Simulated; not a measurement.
# MnS, a composed functional: a self-consistent calculation at fixed positions

Program: an electronic-structure code (development build), plane waves with its own PAW datasets. The cell matches entry 1011382 of the Crystallography Open Database, at 1.052 times its volume per atom.

## Input

Lengths are in Å, energies in eV and positions fractional. Keys for the starting density, mixing and convergence are left out.

```yaml
crystal:
  lattice:
    - [0.0, 2.842951, 2.842951]
    - [2.842951, 0.0, 2.842951]
    - [2.842951, 2.842951, 0.0]
  atoms:
    - { symbol: Mn, position: [0.0, 0.0, 0.0], spin: 4.5 }
    - { symbol: S, position: [0.25, 0.25, 0.25] }
kpoints:
  mp_grid: { grid: [6, 6, 6], shift: [0, 0, 0] }
magnetization:
  spin_polarized: true
scf:
  occupations: { method: methfessel_paxton, width: 0.2462 }
hamiltonian:
  pseudopotentials: { kind: paw }
  xc:
    exchange: pbe
    correlation: pbe
    exx: { coeff: 0.23, omega: 0.172 }
basis:
  ecutwfc: 420
```

## Result

- Free energy: -4802.7827 eV per cell, -2401.3913 eV per atom (its zero depends on the PAW datasets)
- Energy extrapolated to zero smearing: -4802.7827 eV per cell
- Valence electrons: 21
- k-points at the start of the run: 16
- Spin: collinear
- Total spin moment of the cell: about 5.0 μB

Electrons near each atom are the smooth valence density's integral over a sphere (radii in Å: Mn 1.40, S 1.32). The spheres may overlap, only waves up to 11 Å⁻¹ are summed, and the values aren't ionic charges. The spin moments are the program's own, from other spheres that don't overlap.

| Atom | Electrons | Spin moment, μB |
|---|---|---|
| Mn 1 | 13.96 | 4.40 |
| S 2 | 5.48 | 0.07 |

Long-wave Fourier components of the smooth valence density, as its integral over the cell times exp(-iG·r), in electrons:

| h k l | d, Å | Re | Im |
|---|---|---|---|
| 0 0 1 | 3.283 | 10.8 | -3.12 |
| 0 1 0 | 3.283 | 10.8 | -3.12 |
| 1 0 0 | 3.283 | 10.8 | -3.12 |
| 1 1 1 | 3.283 | 10.8 | 3.12 |
| 0 1 1 | 2.843 | 7.58 | 0.00 |
| 1 0 1 | 2.843 | 7.58 | 0.00 |
| 1 1 0 | 2.843 | 7.58 | 0.00 |
| 0 1 -1 | 2.010 | 8.43 | 0.00 |
| 1 0 -1 | 2.010 | 8.43 | 0.00 |
| 1 1 2 | 2.010 | 8.43 | 0.00 |
| 1 2 1 | 2.010 | 8.43 | 0.00 |
| 1 -1 0 | 2.010 | 8.43 | 0.00 |
| 2 1 1 | 2.010 | 8.43 | 0.00 |
| 1 1 -1 | 1.714 | 6.37 | -0.22 |

This state isn't known to be the ground state.
